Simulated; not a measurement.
# Te6FeCd, revPBE: a self-consistent calculation at fixed positions

Program: an electronic-structure code (development build), plane waves with its own PAW datasets. The cell is a known structure type with other elements put in, at an estimated volume. It was generated, and needn't be a real material.

## Input

Lengths are in Å, energies in eV and positions fractional. Keys for the starting density, mixing and convergence are left out.

```yaml
crystal:
  lattice:
    - [7.364771, 0.0, 0.0]
    - [-3.682385, 6.378086, 0.0]
    - [-3.682385, 2.126029, 6.373629]
  atoms:
    - { symbol: Te, position: [0.3454, 0.2543, 0.2598] }
    - { symbol: Te, position: [0.7457, 0.8313, 0.2598] }
    - { symbol: Te, position: [0.1687, 0.6546, 0.2598] }
    - { symbol: Te, position: [0.6546, 0.7457, 0.7402] }
    - { symbol: Te, position: [0.2543, 0.1687, 0.7402] }
    - { symbol: Te, position: [0.8313, 0.3454, 0.7402] }
    - { symbol: Fe, position: [0.0, 0.0, 0.0] }
    - { symbol: Cd, position: [0.5, 0.5, 0.5] }
kpoints:
  mp_grid: { grid: [3, 3, 3], shift: [0.0, 0.0, 0.5] }
magnetization:
  spin_polarized: true
  magnetic_field: 379.55
scf:
  occupations: { method: fermi_dirac, width: 0.0167 }
hamiltonian:
  pseudopotentials: { kind: paw }
  xc: revpbe
basis:
  ecutwfc: 420
```

## Result

- Free energy: -54656.9563 eV per cell, -6832.1195 eV per atom (its zero depends on the PAW datasets)
- Energy extrapolated to zero smearing: -54656.9511 eV per cell
- Valence electrons: 132
- k-points at the start of the run: 6
- Spin: collinear
- Total spin moment of the cell: about 2.9 μB

Electrons near each atom are the smooth valence density's integral over a sphere (radii in Å: Te 1.40, Fe 1.40, Cd 1.40). The spheres may overlap, only waves up to 11 Å⁻¹ are summed, and the values aren't ionic charges. The spin moments are the program's own, from other spheres that don't overlap.

| Atom | Electrons | Spin moment, μB |
|---|---|---|
| Te 1 | 13.96 | -0.01 |
| Te 2 | 13.96 | -0.01 |
| Te 3 | 13.96 | -0.01 |
| Te 4 | 13.96 | -0.01 |
| Te 5 | 13.96 | -0.01 |
| Te 6 | 13.96 | -0.01 |
| Fe 7 | 15.16 | 2.86 |
| Cd 8 | 19.15 | -0.01 |

Long-wave Fourier components of the smooth valence density, as its integral over the cell times exp(-iG·r), in electrons:

| h k l | d, Å | Re | Im |
|---|---|---|---|
| 0 0 1 | 6.374 | -8.53 | 0.00 |
| 0 1 0 | 6.050 | -6.14 | 0.00 |
| 1 0 0 | 6.050 | -6.14 | 0.00 |
| 1 -1 -1 | 6.050 | -6.14 | 0.00 |
| 0 1 1 | 5.306 | 49.7 | 0.00 |
| 1 0 -1 | 5.306 | 49.7 | 0.00 |
| 1 -1 0 | 5.306 | 49.7 | 0.00 |
| 0 1 -1 | 3.825 | 12.6 | 0.00 |
| 1 0 1 | 3.825 | 12.6 | 0.00 |
| 1 -1 -2 | 3.825 | 12.6 | 0.00 |
| 1 1 0 | 3.682 | 0.26 | 0.00 |
| 2 -1 -1 | 3.682 | 0.26 | 0.00 |
| 1 -2 -1 | 3.682 | 0.26 | 0.00 |
| 0 1 2 | 3.280 | -1.98 | 0.00 |

This state isn't known to be the ground state.
